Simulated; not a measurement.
# Rh6CaAs4, r2SCAN: a self-consistent calculation at fixed positions

Program: an electronic-structure code (development build), plane waves with its own PAW datasets. The cell is a slab in vacuum. It was generated, and needn't be a real material.

## Input

Lengths are in Å, energies in eV and positions fractional. Keys for the starting density, mixing and convergence are left out.

```yaml
crystal:
  lattice:
    - [7.290091, 0.0, 0.0]
    - [-3.686645, -6.360885, 0.0]
    - [0.0, 0.0, 13.779432]
  atoms:
    - { symbol: Rh, position: [0.440413, 0.517647, 0.056647] }
    - { symbol: Rh, position: [0.484, 0.944563, 0.087248] }
    - { symbol: Rh, position: [0.055017, 0.528637, 0.080918] }
    - { symbol: Ca, position: [0.024434, 0.028358, 0.059722] }
    - { symbol: As, position: [0.178638, 0.809137, 0.182956] }
    - { symbol: As, position: [0.180243, 0.359688, 0.213033] }
    - { symbol: As, position: [0.61462, 0.790885, 0.207799] }
    - { symbol: As, position: [0.634593, 0.356488, 0.060176] }
    - { symbol: Rh, position: [0.769735, 0.149731, 0.210133] }
    - { symbol: Rh, position: [0.823062, 0.573121, 0.201578] }
    - { symbol: Rh, position: [0.392673, 0.187128, 0.185806] }
kpoints:
  mp_grid: { grid: [3, 3, 1], shift: [0.5, 0.0, 0.0] }
magnetization:
  spin_polarized: false
scf:
  occupations: { method: cold, width: 0.1479 }
  lower_state_search: "off"
hamiltonian:
  pseudopotentials: { kind: paw }
  xc: r2scan
basis:
  ecutwfc: 500
```

## Result

- Free energy: -59768.4627 eV per cell, -5433.4966 eV per atom (its zero depends on the PAW datasets)
- Energy extrapolated to zero smearing: -59768.4556 eV per cell
- Valence electrons: 172
- k-points at the start of the run: 5
- Spin: not polarised

Electrons near each atom are the smooth valence density's integral over a sphere (radii in Å: Rh 1.40, Ca 1.40, As 1.40). The spheres may overlap, only waves up to 11 Å⁻¹ are summed, and the values aren't ionic charges.

| Atom | Electrons |
|---|---|
| Rh 1 | 16.22 |
| Rh 2 | 16.39 |
| Rh 3 | 16.32 |
| Ca 4 | 8.37 |
| As 5 | 14.62 |
| As 6 | 14.01 |
| As 7 | 14.14 |
| As 8 | 14.45 |
| Rh 9 | 16.28 |
| Rh 10 | 16.34 |
| Rh 11 | 16.46 |

Long-wave Fourier components of the smooth valence density, as its integral over the cell times exp(-iG·r), in electrons:

| h k l | d, Å | Re | Im |
|---|---|---|---|
| 0 0 1 | 13.779 | 95.5 | -121 |
| 0 0 2 | 6.890 | -27.0 | -103 |
| 0 1 0 | 6.361 | -15.2 | -6.81 |
| 1 -1 0 | 6.343 | -14.7 | -4.69 |
| 1 0 0 | 6.307 | -17.7 | 0.24 |
| 0 1 1 | 5.775 | -17.9 | 1.37 |
| 0 1 -1 | 5.775 | -9.59 | -7.62 |
| 1 -1 1 | 5.762 | -11.9 | 5.76 |
| 1 -1 -1 | 5.762 | -7.03 | -17.3 |
| 1 0 1 | 5.735 | -13.0 | 3.34 |
| 1 0 -1 | 5.735 | -17.7 | -11.5 |
| 0 1 2 | 4.674 | -12.5 | 7.82 |
| 0 1 -2 | 4.674 | -10.5 | -6.37 |
| 1 -1 2 | 4.667 | -6.30 | 12.6 |

This state isn't known to be the ground state.
